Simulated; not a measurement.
# Cd2Tb2F12, r2SCAN: a self-consistent calculation at fixed positions

Program: an electronic-structure code (development build), plane waves with its own PAW datasets. The cell is strained, with displaced atoms. It was generated, and needn't be a real material.

## Input

Lengths are in Å, energies in eV and positions fractional. Keys for the starting density, mixing and convergence are left out.

```yaml
crystal:
  lattice:
    - [5.230216, -0.082866, -0.051797]
    - [-0.082866, 5.227754, -0.052546]
    - [-0.076827, -0.077937, 7.915376]
  atoms:
    - { symbol: Cd, position: [0.011403, 0.991935, 0.493975] }
    - { symbol: Cd, position: [0.994691, 0.999059, 0.007379] }
    - { symbol: Tb, position: [0.48707, 0.511975, 0.746355] }
    - { symbol: Tb, position: [0.509976, 0.49868, 0.230073] }
    - { symbol: F, position: [0.199043, 0.241795, 0.339691] }
    - { symbol: F, position: [0.728248, 0.175613, 0.832691] }
    - { symbol: F, position: [0.817197, 0.745028, 0.32949] }
    - { symbol: F, position: [0.247866, 0.790701, 0.817791] }
    - { symbol: F, position: [0.778898, 0.740125, 0.693727] }
    - { symbol: F, position: [0.271066, 0.803846, 0.190277] }
    - { symbol: F, position: [0.198807, 0.273451, 0.670471] }
    - { symbol: F, position: [0.75792, 0.184129, 0.168388] }
    - { symbol: F, position: [0.359837, 0.69147, 0.497811] }
    - { symbol: F, position: [0.306341, 0.333791, 0.00443] }
    - { symbol: F, position: [0.621356, 0.284612, 0.500789] }
    - { symbol: F, position: [0.699789, 0.635716, 0.994884] }
kpoints:
  mp_grid: { grid: [4, 4, 3], shift: [0.5, 0.5, 0.0] }
magnetization:
  spin_polarized: false
scf:
  occupations: { method: fermi_dirac }
  lower_state_search: standard
hamiltonian:
  pseudopotentials: { kind: paw }
  xc: r2scan
basis:
  ecutwfc: 500
```

## Result

- Free energy: -46168.3615 eV per cell, -2885.5226 eV per atom (its zero depends on the PAW datasets)
- Energy extrapolated to zero smearing: -46168.1357 eV per cell
- Valence electrons: 162
- k-points at the start of the run: 24
- Spin: not polarised

Electrons near each atom are the smooth valence density's integral over a sphere (radii in Å: Cd 1.40, Tb 1.40, F 0.96). The spheres may overlap, only waves up to 11 Å⁻¹ are summed, and the values aren't ionic charges.

| Atom | Electrons |
|---|---|
| Cd 1 | 18.61 |
| Cd 2 | 18.55 |
| Tb 3 | 17.10 |
| Tb 4 | 16.78 |
| F 5 | 6.71 |
| F 6 | 6.67 |
| F 7 | 6.75 |
| F 8 | 6.74 |
| F 9 | 6.74 |
| F 10 | 6.72 |
| F 11 | 6.74 |
| F 12 | 6.74 |
| F 13 | 6.70 |
| F 14 | 6.73 |
| F 15 | 6.65 |
| F 16 | 6.74 |

Long-wave Fourier components of the smooth valence density, as the integral over the cell of the density times exp(-iG·r), in electrons:

| h k l | d, Å | Re | Im |
|---|---|---|---|
| 0 0 1 | 7.913 | 1.22 | -0.99 |
| 1 0 0 | 5.228 | -3.22 | -1.40 |
| 0 1 0 | 5.225 | 0.19 | 1.68 |
| 1 0 -1 | 4.402 | -2.15 | 7.64 |
| 0 1 -1 | 4.402 | 1.18 | 2.00 |
| 1 0 1 | 4.322 | -0.19 | 2.14 |
| 0 1 1 | 4.320 | -2.22 | -3.95 |
| 0 0 2 | 3.957 | -0.06 | -1.99 |
| 1 -1 0 | 3.756 | 61.2 | 0.55 |
| 1 1 0 | 3.638 | 58.1 | 1.73 |
| 1 -1 1 | 3.393 | -4.96 | 0.61 |
| 1 -1 -1 | 3.393 | 2.34 | 2.14 |
| 1 1 -1 | 3.341 | 6.03 | 2.81 |
| 1 1 1 | 3.271 | 1.36 | -2.20 |

This state isn't known to be the ground state. Spin polarisation was switched off, and a magnetic state may lie much lower.
